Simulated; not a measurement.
# Y2Na2I4Cd, a composed functional: a self-consistent calculation at fixed positions

Program: an electronic-structure code (development build), plane waves with its own PAW datasets. The cell is a crystal's, with a point defect. It was generated, and needn't be a real material.

## Input

Lengths are in Å, energies in eV and positions fractional. Keys for the starting density, mixing and convergence are left out.

```yaml
crystal:
  lattice:
    - [7.058641, 4.082794, -0.012195]
    - [-2.333788, 4.049725, 0.013592]
    - [-2.364894, 1.358193, 7.806394]
  atoms:
    - { symbol: "Y", position: [0.276332, 0.287025, 0.498639] }
    - { symbol: "Y", position: [0.751829, 0.747621, 0.516419] }
    - { symbol: Na, position: [0.00229, 0.99786, 0.978723] }
    - { symbol: Na, position: [0.49415, 0.514029, 0.982314] }
    - { symbol: I, position: [0.131556, 0.608961, 0.717825] }
    - { symbol: I, position: [0.608248, 0.145244, 0.736089] }
    - { symbol: I, position: [0.360971, 0.853177, 0.281012] }
    - { symbol: I, position: [0.872642, 0.365086, 0.277531] }
    - { symbol: Cd, position: [0.472713, 0.642591, 0.655017] }
kpoints:
  mp_grid: { grid: [1, 3, 1], shift: [0, 0, 0] }
magnetization:
  spin_polarized: false
scf:
  occupations: { method: fermi_dirac }
hamiltonian:
  pseudopotentials: { kind: paw }
  xc:
    exchange: pbe
    correlation: pbe
    exx: { coeff: 0.379, omega: 0.213 }
basis:
  ecutwfc: 420
```

## Result

The hybrid ran on the mesh above. Its free energy and density were then corrected to a 3×4×3 mesh, by adding the change that a PBE run showed between the two meshes.

- Free energy: -49019.2552 eV per cell, -5446.5839 eV per atom (its zero depends on the PAW datasets)
- Valence electrons: 128
- k-points at the start of the run: 2
- Spin: not polarised

Electrons near each atom are the smooth valence density's integral over a sphere (radii in Å: Y 1.40, Na 1.40, I 1.40, Cd 1.40). The spheres may overlap, only waves up to 11 Å⁻¹ are summed, and the values aren't ionic charges.

| Atom | Electrons |
|---|---|
| Y 1 | 8.97 |
| Y 2 | 8.88 |
| Na 3 | 8.13 |
| Na 4 | 8.29 |
| I 5 | 15.16 |
| I 6 | 15.30 |
| I 7 | 15.18 |
| I 8 | 15.12 |
| Cd 9 | 19.40 |

Long-wave Fourier components of the smooth valence density, as its integral over the cell times exp(-iG·r), in electrons:

| h k l | d, Å | Re | Im |
|---|---|---|---|
| 1 0 0 | 8.029 | -20.7 | -5.94 |
| 0 0 1 | 7.797 | -23.1 | 18.6 |
| 1 0 -1 | 6.157 | 8.10 | 19.9 |
| 1 0 1 | 5.162 | 12.2 | -13.4 |
| 0 1 1 | 4.484 | 0.05 | -17.4 |
| 0 1 0 | 4.470 | -15.2 | 12.4 |
| 2 0 0 | 4.015 | 15.1 | 8.37 |
| 1 -1 -1 | 3.997 | 13.7 | -16.8 |
| 1 1 0 | 3.996 | 16.5 | -8.03 |
| 0 0 2 | 3.899 | -24.5 | -10.4 |
| 2 0 -1 | 3.854 | -23.6 | -23.2 |
| 1 1 1 | 3.838 | -18.9 | 10.3 |
| 1 -1 0 | 3.821 | -12.8 | 14.6 |
| 1 0 -2 | 3.776 | 7.85 | -11.1 |

This state isn't known to be the ground state.
